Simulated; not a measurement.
# Ho2Si2Ti2, PBE: a self-consistent calculation at fixed positions

Program: an electronic-structure code (development build), plane waves with its own PAW datasets. The cell is a known structure type with other elements put in, at an estimated volume. It was generated, and needn't be a real material.

## Input

Lengths are in Å, energies in eV and positions fractional. Keys for the starting density, mixing and convergence are left out.

```yaml
crystal:
  lattice:
    - [0.0, 4.20580274, 0.0]
    - [4.20580274, 0.0, 0.0]
    - [2.10290087, 2.10290087, -7.19137959]
  atoms:
    - { symbol: Ho, position: [0.0, 0.0, 0.0], spin: 4.0 }
    - { symbol: Ho, position: [0.75, 0.25, 0.5], spin: 4.0 }
    - { symbol: Si, position: [0.416, 0.416, 0.168] }
    - { symbol: Si, position: [0.166, 0.666, 0.668] }
    - { symbol: Ti, position: [0.5823, 0.5823, 0.8354], spin: 1.0 }
    - { symbol: Ti, position: [0.3323, 0.8323, 0.3354], spin: 1.0 }
kpoints:
  mp_grid: { grid: [5, 5, 3], shift: [0.0, 0.0, 0.0] }
magnetization:
  spin_polarized: true
scf:
  occupations: { method: gaussian, width: 0.0143 }
hamiltonian:
  pseudopotentials: { kind: paw }
  xc: pbe
basis:
  ecutwfc: 420
```

## Result

- Free energy: -28910.6230 eV per cell, -4818.4372 eV per atom (its zero depends on the PAW datasets)
- Energy extrapolated to zero smearing: -28910.6224 eV per cell
- Valence electrons: 74
- k-points at the start of the run: 24
- Spin: collinear
- Total spin moment of the cell: about 6.0 μB

Electrons near each atom are the smooth valence density's integral over a sphere (radii in Å: Ho 1.40, Si 1.40, Ti 1.40). The spheres may overlap, only waves up to 11 Å⁻¹ are summed, and the values aren't ionic charges. The spin moments are the program's own, from other spheres that don't overlap.

| Atom | Electrons | Spin moment, μB |
|---|---|---|
| Ho 1 | 18.87 | 3.56 |
| Ho 2 | 18.87 | 3.56 |
| Si 3 | 3.61 | 0.00 |
| Si 4 | 3.61 | 0.00 |
| Ti 5 | 11.06 | -0.39 |
| Ti 6 | 11.06 | -0.39 |

Long-wave Fourier components of the smooth valence density, as its integral over the cell times exp(-iG·r), in electrons:

| h k l | d, Å | Re | Im |
|---|---|---|---|
| 0 1 0 | 4.037 | 9.87 | -3.13 |
| 0 1 1 | 4.037 | 9.85 | 3.13 |
| 1 0 0 | 4.037 | 3.13 | 9.87 |
| 1 0 1 | 4.037 | 3.13 | -9.85 |
| 0 0 2 | 3.596 | 20.4 | 11.7 |
| 0 1 2 | 3.162 | 7.53 | -20.1 |
| 0 1 -1 | 3.162 | 7.52 | 20.1 |
| 1 0 2 | 3.162 | 20.1 | 7.53 |
| 1 0 -1 | 3.162 | 20.1 | -7.52 |
| 1 1 0 | 2.748 | 33.0 | -10.1 |
| 1 1 2 | 2.748 | 33.0 | 10.1 |
| 1 -1 1 | 2.748 | 33.0 | 10.1 |
| 1 -1 -1 | 2.748 | 33.0 | -10.1 |
| 0 1 3 | 2.374 | 19.4 | 13.6 |

This state isn't known to be the ground state. An open f shell has many self-consistent states, and a run often ends in a higher one.
